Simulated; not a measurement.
# BiN6Ti, a composed functional: a self-consistent calculation at fixed positions

Program: an electronic-structure code (development build), plane waves with its own PAW datasets. The cell is a known structure type with other elements put in, at an estimated volume. It was generated, and needn't be a real material.

## Input

Lengths are in Å, energies in eV and positions fractional. Keys for the starting density, mixing and convergence are left out.

```yaml
crystal:
  lattice:
    - [2.816755, 1.62625, 4.599739]
    - [-2.816755, 1.62625, 4.599739]
    - [-2.816755, -4.878759, 0.0]
  atoms:
    - { symbol: Bi, position: [0.0, 0.5, 0.5] }
    - { symbol: "N", position: [0.468, 0.724, 0.234] }
    - { symbol: "N", position: [0.958, 0.234, 0.724] }
    - { symbol: "N", position: [0.958, 0.234, 0.234] }
    - { symbol: "N", position: [0.532, 0.276, 0.766] }
    - { symbol: "N", position: [0.042, 0.766, 0.766] }
    - { symbol: "N", position: [0.042, 0.766, 0.276] }
    - { symbol: Ti, position: [0.0, 0.0, 0.0] }
kpoints:
  mp_grid: { grid: [5, 4, 4], shift: [0.0, 0.0, 0.0] }
magnetization:
  spin_polarized: false
scf:
  occupations: { method: fermi_dirac, width: 0.0516 }
  lower_state_search: "off"
hamiltonian:
  pseudopotentials: { kind: paw }
  xc:
    exchange: { pbe: { weight: 1.0, kappa: 0.843, mu: 0.1619 } }
    correlation: pbe
basis:
  ecutwfc: 420
```

## Result

- Free energy: -17042.4052 eV per cell, -2130.3006 eV per atom (its zero depends on the PAW datasets)
- Energy extrapolated to zero smearing: -17042.3680 eV per cell
- Valence electrons: 57
- k-points at the start of the run: 42
- Spin: not polarised

Electrons near each atom are the smooth valence density's integral over a sphere (radii in Å: Bi 1.40, N 1.02, Ti 1.40). The spheres may overlap, only waves up to 11 Å⁻¹ are summed, and the values aren't ionic charges.

| Atom | Electrons |
|---|---|
| Bi 1 | 13.26 |
| N 2 | 4.56 |
| N 3 | 4.56 |
| N 4 | 4.56 |
| N 5 | 4.56 |
| N 6 | 4.56 |
| N 7 | 4.56 |
| Ti 8 | 12.98 |

Long-wave Fourier components of the smooth valence density, as its integral over the cell times exp(-iG·r), in electrons:

| h k l | d, Å | Re | Im |
|---|---|---|---|
| 0 0 1 | 4.600 | -1.15 | 0.00 |
| 0 1 0 | 4.600 | -1.15 | 0.00 |
| 1 0 -1 | 4.600 | -1.15 | 0.00 |
| 1 1 0 | 4.600 | 7.61 | 0.00 |
| 1 0 0 | 3.983 | 26.1 | 0.00 |
| 0 1 1 | 3.983 | 26.1 | 0.00 |
| 1 1 -1 | 3.983 | 26.1 | 0.00 |
| 1 -1 -1 | 2.817 | 8.15 | 0.00 |
| 0 1 -1 | 2.817 | 8.14 | 0.00 |
| 1 0 -2 | 2.817 | 8.14 | 0.00 |
| 1 1 1 | 2.817 | 8.39 | 0.00 |
| 2 1 -1 | 2.817 | 8.40 | 0.00 |
| 1 2 0 | 2.817 | 8.39 | 0.00 |
| 1 -1 0 | 2.402 | -2.01 | 0.00 |

This state isn't known to be the ground state.
